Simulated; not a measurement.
# CsI3Ge, a composed functional: a self-consistent calculation at fixed positions

Program: an electronic-structure code (development build), plane waves with its own PAW datasets. The cell is a known structure type with other elements put in, then strained and with its atoms displaced. It was generated, and needn't be a real material.

## Input

Lengths are in Å, energies in eV and positions fractional. Keys for the starting density, mixing and convergence are left out.

```yaml
crystal:
  lattice:
    - [6.082404, 0.103973, 0.065377]
    - [0.103973, 6.19896, -0.153719]
    - [0.065377, -0.153719, 6.179394]
  atoms:
    - { symbol: Cs, position: [0.989426, 0.954778, 0.032116] }
    - { symbol: I, position: [0.000615, 0.494655, 0.56318] }
    - { symbol: I, position: [0.542879, 0.054388, 0.494335] }
    - { symbol: I, position: [0.469504, 0.440089, 0.980346] }
    - { symbol: Ge, position: [0.458818, 0.549834, 0.533036] }
kpoints:
  mp_grid: { grid: [3, 3, 3], shift: [0.5, 0.5, 0.0] }
magnetization:
  spin_polarized: false
scf:
  occupations: { method: fermi_dirac }
  lower_state_search: "off"
hamiltonian:
  pseudopotentials: { kind: paw }
  xc:
    exchange: { pbe: { weight: 1.0, kappa: 0.918, mu: 0.2763 } }
    correlation: lda
basis:
  ecutwfc: 420
```

## Result

- Free energy: -33038.2678 eV per cell, -6607.6536 eV per atom (its zero depends on the PAW datasets)
- Energy extrapolated to zero smearing: -33038.2677 eV per cell
- Valence electrons: 74
- k-points at the start of the run: 14
- Spin: not polarised

Electrons near each atom are the smooth valence density's integral over a sphere (radii in Å: Cs 1.40, I 1.40, Ge 1.40). The spheres may overlap, only waves up to 11 Å⁻¹ are summed, and the values aren't ionic charges.

| Atom | Electrons |
|---|---|
| Cs 1 | 6.67 |
| I 2 | 15.13 |
| I 3 | 15.13 |
| I 4 | 15.11 |
| Ge 5 | 12.41 |

Long-wave Fourier components of the smooth valence density, as its integral over the cell times exp(-iG·r), in electrons:

| h k l | d, Å | Re | Im |
|---|---|---|---|
| 0 1 0 | 6.190 | -20.1 | -5.27 |
| 0 0 1 | 6.173 | -19.5 | 8.25 |
| 1 0 0 | 6.079 | -19.4 | -1.65 |
| 0 1 -1 | 4.485 | 2.73 | 8.31 |
| 1 1 0 | 4.414 | 3.23 | 15.4 |
| 1 0 1 | 4.381 | 4.54 | -2.07 |
| 1 0 -1 | 4.283 | 2.25 | -3.40 |
| 0 1 1 | 4.265 | 3.01 | -12.0 |
| 1 -1 0 | 4.264 | 1.11 | 2.20 |
| 1 1 -1 | 3.624 | 23.9 | 3.37 |
| 1 -1 1 | 3.594 | 27.8 | -9.74 |
| 1 1 1 | 3.558 | 23.4 | 0.19 |
| 1 -1 -1 | 3.428 | 29.1 | -6.32 |
| 0 2 0 | 3.095 | 36.7 | -2.86 |

This state isn't known to be the ground state.
